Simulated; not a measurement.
# Si4O2N4, LDA: a self-consistent calculation at fixed positions

Program: an electronic-structure code (development build), plane waves with its own PAW datasets. The cell is strained, with displaced atoms. It was generated, and needn't be a real material.

## Input

Lengths are in Å, energies in eV and positions fractional. Keys for the starting density, mixing and convergence are left out.

```yaml
crystal:
  lattice:
    - [4.469298, 2.821754, 0.1555]
    - [4.488805, -2.853138, 0.046024]
    - [-0.110539, -0.09661, -4.886577]
  atoms:
    - { symbol: Si, position: [0.348047, 0.004323, 0.756671] }
    - { symbol: Si, position: [0.65085, 0.976114, 0.230559] }
    - { symbol: Si, position: [0.98339, 0.684088, 0.752635] }
    - { symbol: Si, position: [0.014664, 0.370634, 0.223952] }
    - { symbol: O, position: [0.188992, 0.76921, 0.78231] }
    - { symbol: O, position: [0.776275, 0.245703, 0.258815] }
    - { symbol: "N", position: [0.315918, 0.110651, 0.342322] }
    - { symbol: "N", position: [0.702866, 0.88202, 0.877332] }
    - { symbol: "N", position: [0.916931, 0.663179, 0.330931] }
    - { symbol: "N", position: [0.110105, 0.354569, 0.885975] }
kpoints:
  mp_grid: { grid: [4, 4, 4], shift: [0.5, 0.5, 0.0] }
magnetization:
  spin_polarized: false
scf:
  occupations: { method: fermi_dirac, width: 0.0293 }
  lower_state_search: "off"
hamiltonian:
  pseudopotentials: { kind: paw }
  xc: lda
basis:
  ecutwfc: 420
```

## Result

- Free energy: -5046.2871 eV per cell, -504.6287 eV per atom (its zero depends on the PAW datasets)
- Energy extrapolated to zero smearing: -5046.2871 eV per cell
- Valence electrons: 48
- k-points at the start of the run: 32
- Spin: not polarised

Electrons near each atom are the smooth valence density's integral over a sphere (radii in Å: Si 1.40, O 0.95, N 1.02). The spheres may overlap, only waves up to 11 Å⁻¹ are summed, and the values aren't ionic charges.

| Atom | Electrons |
|---|---|
| Si 1 | 4.40 |
| Si 2 | 5.33 |
| Si 3 | 7.73 |
| Si 4 | 6.78 |
| O 5 | 6.09 |
| O 6 | 5.80 |
| N 7 | 5.15 |
| N 8 | 5.38 |
| N 9 | 5.36 |
| N 10 | 5.22 |

Long-wave Fourier components of the smooth valence density, as its integral over the cell times exp(-iG·r), in electrons:

| h k l | d, Å | Re | Im |
|---|---|---|---|
| 0 0 1 | 4.880 | 3.52 | -1.79 |
| 0 1 0 | 4.809 | 4.23 | 0.98 |
| 1 0 0 | 4.773 | 9.01 | -0.02 |
| 1 1 0 | 4.476 | -10.2 | 2.40 |
| 1 0 -1 | 3.514 | -7.75 | 0.15 |
| 0 1 1 | 3.441 | -10.6 | 0.95 |
| 0 1 -1 | 3.410 | 10.1 | -0.10 |
| 1 1 -1 | 3.376 | 1.31 | -0.19 |
| 1 0 1 | 3.319 | 9.57 | 1.23 |
| 1 1 1 | 3.226 | -3.85 | 2.24 |
| 1 -1 0 | 2.836 | -7.15 | -1.60 |
| 1 2 0 | 2.650 | -7.02 | -0.24 |
| 2 1 0 | 2.632 | -4.10 | 2.08 |
| 1 -1 -1 | 2.495 | 4.59 | 6.14 |

This state isn't known to be the ground state.
